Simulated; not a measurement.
# Se8Hf2Cu6, a composed functional: a self-consistent calculation at fixed positions

Program: an electronic-structure code (development build), plane waves with its own PAW datasets. The cell is a known structure type with other elements put in, at an estimated volume. It was generated, and needn't be a real material.

## Input

Lengths are in Å, energies in eV and positions fractional. Keys for the starting density, mixing and convergence are left out.

```yaml
crystal:
  lattice:
    - [7.657925, 0.0, 0.0]
    - [0.0, 6.63255, 0.0]
    - [0.0, 0.0, 6.354533]
  atoms:
    - { symbol: Se, position: [0.5, 0.68351, 0.64934] }
    - { symbol: Se, position: [0.0, 0.31649, 0.14934] }
    - { symbol: Hf, position: [0.5, 0.67577, 0.00079] }
    - { symbol: Hf, position: [0.0, 0.32423, 0.50079] }
    - { symbol: Se, position: [0.5, 0.36266, 0.12443] }
    - { symbol: Se, position: [0.0, 0.63734, 0.62443] }
    - { symbol: Cu, position: [0.25567, 0.18008, 0.98917] }
    - { symbol: Cu, position: [0.24433, 0.81992, 0.48917] }
    - { symbol: Cu, position: [0.74433, 0.18008, 0.98917] }
    - { symbol: Cu, position: [0.75567, 0.81992, 0.48917] }
    - { symbol: Se, position: [0.23839, 0.16421, 0.61509] }
    - { symbol: Se, position: [0.26161, 0.83579, 0.11509] }
    - { symbol: Se, position: [0.76161, 0.16421, 0.61509] }
    - { symbol: Se, position: [0.73839, 0.83579, 0.11509] }
    - { symbol: Cu, position: [0.5, 0.35175, 0.50364] }
    - { symbol: Cu, position: [0.0, 0.64825, 0.00364] }
kpoints:
  mp_grid: { grid: [3, 3, 3], shift: [0.0, 0.5, 0.0] }
magnetization:
  spin_polarized: false
scf:
  occupations: { method: methfessel_paxton, width: 0.0199 }
  lower_state_search: "off"
hamiltonian:
  pseudopotentials: { kind: paw }
  xc: { exchange: rpbe, correlation: pbe }
basis:
  ecutwfc: 420
```

## Result

- Free energy: -115050.7981 eV per cell, -7190.6749 eV per atom (its zero depends on the PAW datasets)
- Energy extrapolated to zero smearing: -115050.7983 eV per cell
- Valence electrons: 294
- k-points at the start of the run: 8
- Spin: not polarised

Electrons near each atom are the smooth valence density's integral over a sphere (radii in Å: Se 1.40, Hf 1.40, Cu 1.40). The spheres may overlap, only waves up to 11 Å⁻¹ are summed, and the values aren't ionic charges.

| Atom | Electrons |
|---|---|
| Se 1 | 15.53 |
| Se 2 | 15.53 |
| Hf 3 | 25.09 |
| Hf 4 | 25.09 |
| Se 5 | 15.52 |
| Se 6 | 15.52 |
| Cu 7 | 18.62 |
| Cu 8 | 18.62 |
| Cu 9 | 18.62 |
| Cu 10 | 18.62 |
| Se 11 | 15.49 |
| Se 12 | 15.49 |
| Se 13 | 15.49 |
| Se 14 | 15.49 |
| Cu 15 | 18.55 |
| Cu 16 | 18.55 |

Long-wave Fourier components of the smooth valence density, as its integral over the cell times exp(-iG·r), in electrons:

| h k l | d, Å | Re | Im |
|---|---|---|---|
| 0 1 0 | 6.633 | -13.0 | 0.00 |
| 1 1 0 | 5.013 | 0.00 | -17.6 |
| 1 -1 0 | 5.013 | 0.00 | 17.6 |
| 1 0 1 | 4.890 | -18.5 | -0.88 |
| 1 0 -1 | 4.890 | -18.5 | 0.88 |
| 0 1 1 | 4.588 | 1.26 | 10.3 |
| 0 1 -1 | 4.588 | -1.26 | 10.3 |
| 1 1 1 | 3.936 | 2.24 | -1.75 |
| 1 1 -1 | 3.936 | 2.24 | 1.75 |
| 1 -1 1 | 3.936 | 2.24 | -1.75 |
| 1 -1 -1 | 3.936 | 2.24 | 1.75 |
| 2 0 0 | 3.829 | 8.84 | 0.00 |
| 0 2 0 | 3.316 | -111 | 0.00 |
| 2 1 0 | 3.316 | -109 | 0.00 |

This state isn't known to be the ground state.
